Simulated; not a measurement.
# Be10Sn6, PBE: a self-consistent calculation at fixed positions

Program: an electronic-structure code (development build), plane waves with its own PAW datasets. The cell is disordered. It was generated, and needn't be a real material.

## Input

Lengths are in Å, energies in eV and positions fractional. Keys for the starting density, mixing and convergence are left out.

```yaml
crystal:
  lattice:
    - [8.571455, -1.856531, 0.216421]
    - [-0.636068, 6.372462, -0.588697]
    - [0.01064, -0.641921, 5.22138]
  atoms:
    - { symbol: Be, position: [0.162821, 0.262151, 0.524697] }
    - { symbol: Be, position: [0.504776, 0.942571, 0.423942] }
    - { symbol: Be, position: [0.326271, 0.062912, 0.210779] }
    - { symbol: Be, position: [0.437317, 0.264426, 0.72906] }
    - { symbol: Be, position: [0.556837, 0.712681, 0.010552] }
    - { symbol: Be, position: [0.13273, 0.72047, 0.043269] }
    - { symbol: Be, position: [0.970528, 0.381019, 0.795388] }
    - { symbol: Be, position: [0.763286, 0.545514, 0.907035] }
    - { symbol: Be, position: [0.343301, 0.611531, 0.711853] }
    - { symbol: Be, position: [0.77163, 0.790237, 0.62399] }
    - { symbol: Sn, position: [0.192821, 0.886767, 0.614273] }
    - { symbol: Sn, position: [0.214523, 0.35726, 0.055251] }
    - { symbol: Sn, position: [0.562207, 0.444774, 0.326216] }
    - { symbol: Sn, position: [0.925153, 0.943754, 0.218414] }
    - { symbol: Sn, position: [0.707836, 0.131921, 0.983377] }
    - { symbol: Sn, position: [0.92819, 0.498686, 0.356] }
kpoints:
  mp_grid: { grid: [2, 3, 4], shift: [0.5, 0.0, 0.5] }
magnetization:
  spin_polarized: false
scf:
  occupations: { method: fermi_dirac }
  lower_state_search: "off"
hamiltonian:
  pseudopotentials: { kind: paw }
  xc: pbe
basis:
  ecutwfc: 420
```

## Result

- Free energy: -37061.4869 eV per cell, -2316.3429 eV per atom (its zero depends on the PAW datasets)
- Energy extrapolated to zero smearing: -37061.3816 eV per cell
- Valence electrons: 104
- k-points at the start of the run: 12
- Spin: not polarised

Electrons near each atom are the smooth valence density's integral over a sphere (radii in Å: Be 1.31, Sn 1.40). The spheres may overlap, only waves up to 11 Å⁻¹ are summed, and the values aren't ionic charges.

| Atom | Electrons |
|---|---|
| Be 1 | 1.74 |
| Be 2 | 1.40 |
| Be 3 | 1.64 |
| Be 4 | 1.55 |
| Be 5 | 1.61 |
| Be 6 | 1.74 |
| Be 7 | 1.71 |
| Be 8 | 1.66 |
| Be 9 | 1.59 |
| Be 10 | 1.54 |
| Sn 11 | 12.29 |
| Sn 12 | 12.30 |
| Sn 13 | 12.29 |
| Sn 14 | 12.24 |
| Sn 15 | 12.30 |
| Sn 16 | 12.30 |

Long-wave Fourier components of the smooth valence density, as its integral over the cell times exp(-iG·r), in electrons:

| h k l | d, Å | Re | Im |
|---|---|---|---|
| 1 0 0 | 8.344 | 12.6 | 2.18 |
| 0 1 0 | 5.986 | -3.67 | -8.62 |
| 1 -1 0 | 5.767 | 2.89 | -7.92 |
| 0 0 1 | 5.141 | 3.87 | -21.8 |
| 1 0 -1 | 4.404 | -14.9 | 11.0 |
| 0 1 -1 | 4.371 | 11.4 | -28.1 |
| 1 0 1 | 4.349 | 10.1 | -1.17 |
| 1 1 0 | 4.284 | 9.91 | 8.94 |
| 1 -1 1 | 4.258 | 1.63 | 10.2 |
| 2 0 0 | 4.172 | -6.23 | -6.59 |
| 2 -1 0 | 4.051 | -5.95 | -6.36 |
| 1 1 -1 | 3.575 | -11.4 | 17.3 |
| 0 1 1 | 3.554 | 0.42 | -3.27 |
| 1 -1 -1 | 3.521 | 3.31 | 34.2 |

This state isn't known to be the ground state.
